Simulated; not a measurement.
# Fe6P2, PBE: a self-consistent calculation at fixed positions

Program: an electronic-structure code (development build), plane waves with its own PAW datasets. The cell is a known structure type with other elements put in, at an estimated volume. It was generated, and needn't be a real material.

## Input

Lengths are in Å, energies in eV and positions fractional. Keys for the starting density, mixing and convergence are left out.

```yaml
crystal:
  lattice:
    - [4.0114, 0.0, 0.0]
    - [-2.0057, 3.473979, 0.0]
    - [0.0, 0.0, 7.044458]
  atoms:
    - { symbol: Fe, position: [0.0, 0.0, 0.2] }
    - { symbol: Fe, position: [0.0, 0.0, 0.8] }
    - { symbol: P, position: [0.3333, 0.6667, 0.29] }
    - { symbol: P, position: [0.6667, 0.3333, 0.71] }
    - { symbol: Fe, position: [0.3333, 0.6667, 0.58] }
    - { symbol: Fe, position: [0.6667, 0.3333, 0.42] }
    - { symbol: Fe, position: [0.3333, 0.6667, 0.96] }
    - { symbol: Fe, position: [0.6667, 0.3333, 0.04] }
kpoints:
  mp_grid: { grid: [5, 5, 3], shift: [0.0, 0.0, 0.0] }
magnetization:
  spin_polarized: false
scf:
  occupations: { method: fermi_dirac, width: 0.0799 }
  lower_state_search: "off"
hamiltonian:
  pseudopotentials: { kind: paw }
  xc: pbe
basis:
  ecutwfc: 420
```

## Result

- Free energy: -28393.5130 eV per cell, -3549.1891 eV per atom (its zero depends on the PAW datasets)
- Energy extrapolated to zero smearing: -28393.3065 eV per cell
- Valence electrons: 106
- k-points at the start of the run: 24
- Spin: not polarised

Electrons near each atom are the smooth valence density's integral over a sphere (radii in Å: Fe 1.40, P 1.39). The spheres may overlap, only waves up to 11 Å⁻¹ are summed, and the values aren't ionic charges.

| Atom | Electrons |
|---|---|
| Fe 1 | 15.85 |
| Fe 2 | 15.85 |
| P 3 | 5.29 |
| P 4 | 5.29 |
| Fe 5 | 16.15 |
| Fe 6 | 16.15 |
| Fe 7 | 15.99 |
| Fe 8 | 15.99 |

Long-wave Fourier components of the smooth valence density, as its integral over the cell times exp(-iG·r), in electrons:

| h k l | d, Å | Re | Im |
|---|---|---|---|
| 0 0 1 | 7.045 | 9.89 | 0.00 |
| 0 0 2 | 3.522 | 11.1 | 0.00 |
| 0 1 0 | 3.474 | -2.28 | 0.00 |
| 1 0 0 | 3.474 | -2.28 | 0.00 |
| 1 -1 0 | 3.474 | -2.31 | 0.00 |
| 0 1 1 | 3.116 | -4.90 | 0.00 |
| 0 1 -1 | 3.116 | 18.2 | 0.00 |
| 1 0 1 | 3.116 | 18.2 | 0.00 |
| 1 0 -1 | 3.116 | -4.90 | 0.00 |
| 1 -1 1 | 3.116 | -4.90 | 0.00 |
| 1 -1 -1 | 3.116 | 18.2 | 0.00 |
| 0 1 2 | 2.473 | -24.2 | 0.00 |
| 0 1 -2 | 2.473 | -35.1 | 0.00 |
| 1 0 2 | 2.473 | -35.1 | 0.00 |

This state isn't known to be the ground state.
